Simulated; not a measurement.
# Sm2O12V2Ba4, r2SCAN: a self-consistent calculation at fixed positions

Program: an electronic-structure code (development build), plane waves with its own PAW datasets. The cell is disordered. It was generated, and needn't be a real material.

## Input

Lengths are in Å, energies in eV and positions fractional. Keys for the starting density, mixing and convergence are left out.

```yaml
crystal:
  lattice:
    - [6.142052, 0.431496, -0.07556]
    - [0.369016, 7.31018, 0.73855]
    - [0.378648, -1.205603, 6.782719]
  atoms:
    - { symbol: Sm, position: [0.389795, 0.361693, 0.478335], spin: 5.0 }
    - { symbol: Sm, position: [0.155309, 0.857474, 0.582649], spin: 5.0 }
    - { symbol: O, position: [0.420097, 0.357398, 0.09759], spin: 0.0 }
    - { symbol: O, position: [0.120788, 0.257045, 0.695144], spin: 0.0 }
    - { symbol: O, position: [0.767995, 0.866387, 0.977771], spin: 0.0 }
    - { symbol: O, position: [0.504197, 0.663897, 0.538052], spin: 0.0 }
    - { symbol: V, position: [0.137928, 0.557548, 0.058817], spin: 2.0 }
    - { symbol: V, position: [0.61553, 0.162228, 0.808696], spin: 2.0 }
    - { symbol: Ba, position: [0.658219, 0.940193, 0.418817], spin: 0.0 }
    - { symbol: Ba, position: [0.828547, 0.289253, 0.178562], spin: 0.0 }
    - { symbol: Ba, position: [0.842309, 0.542314, 0.711066], spin: 0.0 }
    - { symbol: Ba, position: [0.352083, 0.905248, 0.021197], spin: 0.0 }
    - { symbol: O, position: [0.243352, 0.226157, 0.183876], spin: 0.0 }
    - { symbol: O, position: [0.248418, 0.079987, 0.357146], spin: 0.0 }
    - { symbol: O, position: [0.393859, 0.71004, 0.312279], spin: 0.0 }
    - { symbol: O, position: [0.468004, 0.442304, 0.885034], spin: 0.0 }
    - { symbol: O, position: [0.81079, 0.605296, 0.35402], spin: 0.0 }
    - { symbol: O, position: [0.599343, 0.638283, 0.151322], spin: 0.0 }
    - { symbol: O, position: [0.865024, 0.200426, 0.587477], spin: 0.0 }
    - { symbol: O, position: [0.085178, 0.15487, 0.896096], spin: 0.0 }
kpoints:
  mp_grid: { grid: [3, 3, 3], shift: [0.5, 0.5, 0.5] }
magnetization:
  spin_polarized: true
scf:
  occupations: { method: fermi_dirac }
hamiltonian:
  pseudopotentials: { kind: paw }
  xc: r2scan
basis:
  ecutwfc: 500
```

## Result

- Free energy: -53016.1666 eV per cell, -2650.8083 eV per atom (its zero depends on the PAW datasets)
- Energy extrapolated to zero smearing: -53016.0567 eV per cell
- Valence electrons: 170
- k-points at the start of the run: 14
- Spin: collinear
- Total spin moment of the cell: about 18.0 μB

Electrons near each atom are the smooth valence density's integral over a sphere (radii in Å: Sm 1.40, O 0.95, V 1.40, Ba 1.40). The spheres may overlap, only waves up to 11 Å⁻¹ are summed, and the values aren't ionic charges. The spin moments are the program's own, from other spheres that don't overlap.

| Atom | Electrons | Spin moment, μB |
|---|---|---|
| Sm 1 | 13.81 | 5.49 |
| Sm 2 | 13.80 | 5.62 |
| O 3 | 5.61 | 0.03 |
| O 4 | 5.52 | -0.28 |
| O 5 | 5.49 | -0.06 |
| O 6 | 5.64 | -0.39 |
| V 7 | 11.80 | 2.50 |
| V 8 | 11.95 | 2.38 |
| Ba 9 | 7.55 | 0.05 |
| Ba 10 | 7.51 | 0.04 |
| Ba 11 | 7.51 | 0.04 |
| Ba 12 | 7.55 | 0.04 |
| O 13 | 5.62 | 0.05 |
| O 14 | 5.65 | 0.02 |
| O 15 | 5.59 | -0.29 |
| O 16 | 5.57 | -0.01 |
| O 17 | 5.56 | -0.15 |
| O 18 | 5.46 | -0.11 |
| O 19 | 5.58 | -0.29 |
| O 20 | 5.53 | 0.05 |

Long-wave Fourier components of the smooth valence density, as its integral over the cell times exp(-iG·r), in electrons:

| h k l | d, Å | Re | Im |
|---|---|---|---|
| 0 1 0 | 7.284 | -7.81 | -12.0 |
| 0 0 1 | 6.876 | -4.90 | -2.27 |
| 1 0 0 | 6.110 | -14.2 | -14.2 |
| 0 1 -1 | 5.202 | -15.8 | -14.6 |
| 1 1 0 | 4.987 | 3.01 | -0.53 |
| 0 1 1 | 4.820 | 4.25 | 4.56 |
| 1 0 1 | 4.659 | -6.04 | 11.4 |
| 1 0 -1 | 4.481 | 9.80 | -6.87 |
| 1 -1 0 | 4.425 | 10.1 | -0.17 |
| 1 1 -1 | 4.077 | -2.17 | -1.80 |
| 1 1 1 | 3.999 | -16.8 | 19.8 |
| 1 -1 1 | 3.855 | -2.24 | 0.06 |
| 0 2 0 | 3.642 | -12.9 | -3.26 |
| 1 -1 -1 | 3.600 | -11.2 | 15.4 |

This state isn't known to be the ground state. An open f shell has many self-consistent states, and a run often ends in a higher one.
